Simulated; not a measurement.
# LaO6N3, PBE: a self-consistent calculation at fixed positions

Program: an electronic-structure code (development build), plane waves with its own PAW datasets. The cell is strained, with displaced atoms. It was generated, and needn't be a real material.

## Input

Lengths are in Å, energies in eV and positions fractional. Keys for the starting density, mixing and convergence are left out.

```yaml
crystal:
  lattice:
    - [5.234356, 2.994748, 1.149082]
    - [-5.362111, 3.076204, 1.463163]
    - [0.006666, -6.088587, 1.345734]
  atoms:
    - { symbol: La, position: [0.274263, 0.274979, 0.274153] }
    - { symbol: O, position: [0.558062, 0.153136, 0.152369] }
    - { symbol: O, position: [0.158911, 0.564833, 0.155896] }
    - { symbol: O, position: [0.1415, 0.146528, 0.548856] }
    - { symbol: O, position: [0.609243, 0.854791, 0.858872] }
    - { symbol: O, position: [0.857444, 0.603658, 0.857453] }
    - { symbol: O, position: [0.863245, 0.860247, 0.600141] }
    - { symbol: "N", position: [0.428499, 0.890729, 0.882831] }
    - { symbol: "N", position: [0.898345, 0.434432, 0.899079] }
    - { symbol: "N", position: [0.885568, 0.887425, 0.430985] }
kpoints:
  mp_grid: { grid: [5, 5, 5], shift: [0.5, 0.0, 0.0] }
magnetization:
  spin_polarized: false
scf:
  occupations: { method: fermi_dirac }
  lower_state_search: "off"
hamiltonian:
  pseudopotentials: { kind: paw }
  xc: pbe
basis:
  ecutwfc: 420
```

## Result

- Free energy: -10799.3814 eV per cell, -1079.9381 eV per atom (its zero depends on the PAW datasets)
- Energy extrapolated to zero smearing: -10799.3790 eV per cell
- Valence electrons: 62
- k-points at the start of the run: 63
- Spin: not polarised

Electrons near each atom are the smooth valence density's integral over a sphere (radii in Å: La 1.40, O 0.95, N 1.02). The spheres may overlap, only waves up to 11 Å⁻¹ are summed, and the values aren't ionic charges.

| Atom | Electrons |
|---|---|
| La 1 | 8.21 |
| O 2 | 5.98 |
| O 3 | 6.23 |
| O 4 | 6.12 |
| O 5 | 5.96 |
| O 6 | 5.93 |
| O 7 | 6.15 |
| N 8 | 5.94 |
| N 9 | 6.32 |
| N 10 | 6.51 |

Long-wave Fourier components of the smooth valence density, as its integral over the cell times exp(-iG·r), in electrons:

| h k l | d, Å | Re | Im |
|---|---|---|---|
| 0 1 -1 | 5.309 | 4.89 | -0.09 |
| 1 -1 0 | 5.290 | 5.40 | 0.10 |
| 1 0 -1 | 5.237 | 4.92 | -0.10 |
| 0 1 0 | 3.697 | 4.71 | 2.56 |
| 0 0 1 | 3.639 | 4.37 | 1.79 |
| 1 0 0 | 3.552 | 4.94 | 2.29 |
| 1 -2 1 | 3.072 | -9.08 | 2.40 |
| 1 -1 -1 | 3.070 | -19.7 | -0.44 |
| 1 1 -2 | 3.041 | -9.69 | 3.72 |
| 2 -1 -1 | 3.030 | -10.0 | -2.70 |
| 1 1 -1 | 2.973 | -19.5 | 0.65 |
| 1 -1 1 | 2.932 | -18.9 | 0.28 |
| 1 -2 0 | 2.687 | 12.3 | 4.00 |
| 0 2 -1 | 2.656 | 11.8 | -4.51 |

This state isn't known to be the ground state.
